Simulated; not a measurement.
# Hf2S, a composed functional with spin-orbit coupling: a self-consistent calculation at fixed positions

Program: an electronic-structure code (development build), plane waves with its own PAW datasets. The cell is a known structure type with other elements put in, at an estimated volume. It was generated, and needn't be a real material.

## Input

Lengths are in Å, energies in eV and positions fractional. Keys for the starting density, mixing and convergence are left out.

```yaml
crystal:
  lattice:
    - [0.0, 3.365468, 0.0]
    - [3.365468, 0.0, 0.0]
    - [1.682734, 1.682734, -5.910832]
  atoms:
    - { symbol: Hf, position: [0.34, 0.34, 0.32] }
    - { symbol: Hf, position: [0.66, 0.66, 0.68] }
    - { symbol: S, position: [0.0, 0.0, 0.0] }
kpoints:
  mp_grid: { grid: [3, 3, 2], shift: [0, 0, 0] }
magnetization:
  noncollinear: true
  spin_orbit: true
scf:
  occupations: { method: fermi_dirac }
hamiltonian:
  pseudopotentials: { kind: paw_fr }
  xc:
    exchange: pbe
    correlation: pbe
    exx: { coeff: 0.48, omega: 0.236 }
basis:
  ecutwfc: 420
```

## Result

The hybrid ran on the mesh above. Its free energy and density were then corrected to a 6×6×3 mesh, by adding the change that a PBE run showed between the two meshes.

- Free energy: -32321.7744 eV per cell, -10773.9248 eV per atom (its zero depends on the PAW datasets)
- Valence electrons: 58
- k-points at the start of the run: 8
- Spin: spinor wavefunctions, with every site's spin moment under 0.01 μB

Electrons near each atom are the smooth valence density's integral over a sphere (radii in Å: Hf 1.40, S 1.32). The spheres may overlap, only waves up to 11 Å⁻¹ are summed, and the values aren't ionic charges.

| Atom | Electrons |
|---|---|
| Hf 1 | 23.67 |
| Hf 2 | 23.67 |
| S 3 | 5.32 |

Long-wave Fourier components of the smooth valence density, as its integral over the cell times exp(-iG·r), in electrons:

| h k l | d, Å | Re | Im |
|---|---|---|---|
| 0 0 1 | 5.911 | -14.9 | 0.00 |
| 0 1 0 | 3.237 | -16.3 | 0.00 |
| 0 1 1 | 3.237 | -16.3 | 0.00 |
| 1 0 0 | 3.237 | -16.3 | 0.00 |
| 1 0 1 | 3.237 | -16.3 | 0.00 |
| 0 0 2 | 2.955 | -18.9 | 0.00 |
| 0 1 2 | 2.559 | 32.3 | 0.00 |
| 0 1 -1 | 2.559 | 32.3 | 0.00 |
| 1 0 2 | 2.559 | 32.3 | 0.00 |
| 1 0 -1 | 2.559 | 32.3 | 0.00 |
| 1 1 1 | 2.380 | 30.4 | 0.00 |
| 1 -1 0 | 2.380 | 30.4 | 0.00 |
| 1 1 0 | 2.208 | -10.2 | 0.00 |
| 1 1 2 | 2.208 | -10.2 | 0.00 |

This state isn't known to be the ground state.
